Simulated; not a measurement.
# F6AgPd, r2SCAN +U with spin-orbit coupling: a self-consistent calculation at fixed positions

Program: an electronic-structure code (development build), plane waves with its own PAW datasets. The cell is a known structure type with other elements put in, then strained and with its atoms displaced. It was generated, and needn't be a real material.

## Input

Lengths are in Å, energies in eV and positions fractional. Keys for the starting density, mixing and convergence are left out.

```yaml
crystal:
  lattice:
    - [4.856743, -0.041046, -0.034784]
    - [-2.463919, 4.209701, 0.003308]
    - [-2.473064, 1.40156, 4.642589]
  atoms:
    - { symbol: F, position: [0.268165, 0.138169, 0.767979] }
    - { symbol: F, position: [0.92625, 0.466868, 0.725545] }
    - { symbol: F, position: [0.538419, 0.728891, 0.832088] }
    - { symbol: F, position: [0.762889, 0.974453, 0.226261] }
    - { symbol: F, position: [0.06586, 0.591697, 0.257342] }
    - { symbol: F, position: [0.447469, 0.264963, 0.242301] }
    - { symbol: Ag, position: [0.510109, 0.416381, 0.55824] }
    - { symbol: Pd, position: [0.985262, 0.976812, 0.989439], spin: 1, spin_axis: [0.99994, -0.00845, -0.00716] }
kpoints:
  mp_grid: { grid: [5, 5, 4], shift: [0.5, 0.5, 0.0] }
magnetization:
  noncollinear: true
  spin_orbit: true
scf:
  occupations: { method: fermi_dirac }
hamiltonian:
  pseudopotentials: { kind: paw_fr }
  xc: r2scan
  hubbard:
    projectors: all-electron-ortho-atomic
    sites: [{ species: Pd, l: d, u_eff: 1.7 }]
basis:
  ecutwfc: 500
```

## Result

- Free energy: -19420.4467 eV per cell, -2427.5558 eV per atom (its zero depends on the PAW datasets)
- Energy extrapolated to zero smearing: -19420.4275 eV per cell
- Valence electrons: 79
- k-points at the start of the run: 100
- Spin: spinor wavefunctions
- Total spin moment of the cell: about (1.0, 0.0, 0.0) μB

Electrons near each atom are the smooth valence density's integral over a sphere (radii in Å: F 0.96, Ag 1.40, Pd 1.40). The spheres may overlap, only waves up to 11 Å⁻¹ are summed, and the values aren't ionic charges. The spin moments are the program's own, under a smooth weight round each atom that overlaps its neighbours', so an atom can show some of a neighbour's spin and they needn't add up to the total.

| Atom | Electrons | Spin moment (x, y, z), μB |
|---|---|---|
| F 1 | 7.03 | 0.14, -0.01, 0.00 |
| F 2 | 6.82 | 0.25, 0.00, 0.00 |
| F 3 | 6.72 | 0.04, 0.00, 0.00 |
| F 4 | 6.65 | 0.03, 0.00, 0.00 |
| F 5 | 6.70 | 0.01, 0.00, 0.00 |
| F 6 | 6.69 | 0.11, 0.00, 0.00 |
| Ag 7 | 19.45 | 0.56, -0.01, 0.00 |
| Pd 8 | 17.75 | -0.03, 0.00, -0.01 |

Eigenvalues of the Hubbard occupation matrices (spin and orbital together):

- Pd 8 4d: 0.48 0.49 0.55 0.60 0.98 0.98 0.98 0.98 0.99 0.99

Long-wave Fourier components of the smooth valence density, as the integral over the cell of the density times exp(-iG·r), in electrons:

| h k l | d, Å | Re | Im |
|---|---|---|---|
| 0 0 1 | 4.630 | 3.77 | 5.45 |
| 1 -1 -1 | 4.059 | 1.96 | 2.53 |
| 0 1 0 | 4.018 | -1.69 | -6.95 |
| 1 0 0 | 3.977 | -2.02 | 2.01 |
| 1 0 -1 | 3.600 | 18.4 | 5.75 |
| 1 -1 0 | 3.600 | 22.8 | -9.25 |
| 0 1 1 | 3.576 | 26.8 | 4.25 |
| 1 -1 -2 | 2.696 | 26.1 | -0.02 |
| 0 1 -1 | 2.682 | 20.2 | 14.1 |
| 1 0 1 | 2.648 | 19.9 | -3.27 |
| 1 -2 -1 | 2.439 | 7.49 | -13.6 |
| 2 -1 -1 | 2.428 | 2.28 | -7.23 |
| 1 1 0 | 2.403 | 6.24 | 9.77 |
| 1 0 -2 | 2.329 | -2.33 | -1.27 |

This state isn't known to be the ground state.
